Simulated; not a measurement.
# B2Re3Lu, r2SCAN: a self-consistent calculation at fixed positions

Program: an electronic-structure code (development build), plane waves with its own PAW datasets. The cell is a known structure type with other elements put in, then strained and with its atoms displaced. It was generated, and needn't be a real material.

## Input

Lengths are in Å, energies in eV and positions fractional. Keys for the starting density, mixing and convergence are left out.

```yaml
crystal:
  lattice:
    - [5.575867, -0.000745, 0.010509]
    - [-2.788579, 4.802236, 0.006126]
    - [0.005903, 0.007381, 3.111812]
  atoms:
    - { symbol: B, position: [0.333558, 0.672501, 0.007987] }
    - { symbol: B, position: [0.678156, 0.347205, 0.033337] }
    - { symbol: Re, position: [0.519044, 0.00707, 0.517199] }
    - { symbol: Re, position: [0.510519, 0.509646, 0.455317] }
    - { symbol: Re, position: [0.018215, 0.495927, 0.514971] }
    - { symbol: Lu, position: [0.000757, 0.9965, 0.990365] }
kpoints:
  mp_grid: { grid: [4, 4, 6], shift: [0.0, 0.5, 0.5] }
magnetization:
  spin_polarized: false
scf:
  occupations: { method: fermi_dirac, width: 0.0425 }
  lower_state_search: "off"
hamiltonian:
  pseudopotentials: { kind: paw }
  xc: r2scan
basis:
  ecutwfc: 500
```

## Result

- Free energy: -47700.1567 eV per cell, -7950.0261 eV per atom (its zero depends on the PAW datasets)
- Energy extrapolated to zero smearing: -47700.1443 eV per cell
- Valence electrons: 76
- k-points at the start of the run: 48
- Spin: not polarised

Electrons near each atom are the smooth valence density's integral over a sphere (radii in Å: B 1.15, Re 1.40, Lu 1.40). The spheres may overlap, only waves up to 11 Å⁻¹ are summed, and the values aren't ionic charges.

| Atom | Electrons |
|---|---|
| B 1 | 3.33 |
| B 2 | 3.27 |
| Re 3 | 13.91 |
| Re 4 | 13.97 |
| Re 5 | 13.97 |
| Lu 6 | 22.94 |

Long-wave Fourier components of the smooth valence density, as its integral over the cell times exp(-iG·r), in electrons:

| h k l | d, Å | Re | Im |
|---|---|---|---|
| 1 -1 0 | 4.823 | 7.32 | 1.84 |
| 1 0 0 | 4.821 | 7.38 | 0.81 |
| 0 1 0 | 4.802 | 7.13 | 0.51 |
| 0 0 1 | 3.112 | -4.86 | 0.00 |
| 2 -1 0 | 2.788 | 11.3 | 0.49 |
| 1 -2 0 | 2.776 | 11.1 | -2.00 |
| 1 1 0 | 2.776 | 11.3 | 1.03 |
| 1 0 1 | 2.621 | 21.7 | 2.42 |
| 0 1 1 | 2.617 | 21.2 | 3.72 |
| 1 -1 1 | 2.616 | 21.3 | -4.17 |
| 1 -1 -1 | 2.614 | 21.9 | 0.34 |
| 1 0 -1 | 2.608 | 21.0 | -3.48 |
| 0 1 -1 | 2.606 | 21.2 | -2.63 |
| 2 -2 0 | 2.411 | 32.2 | -3.54 |

This state isn't known to be the ground state.
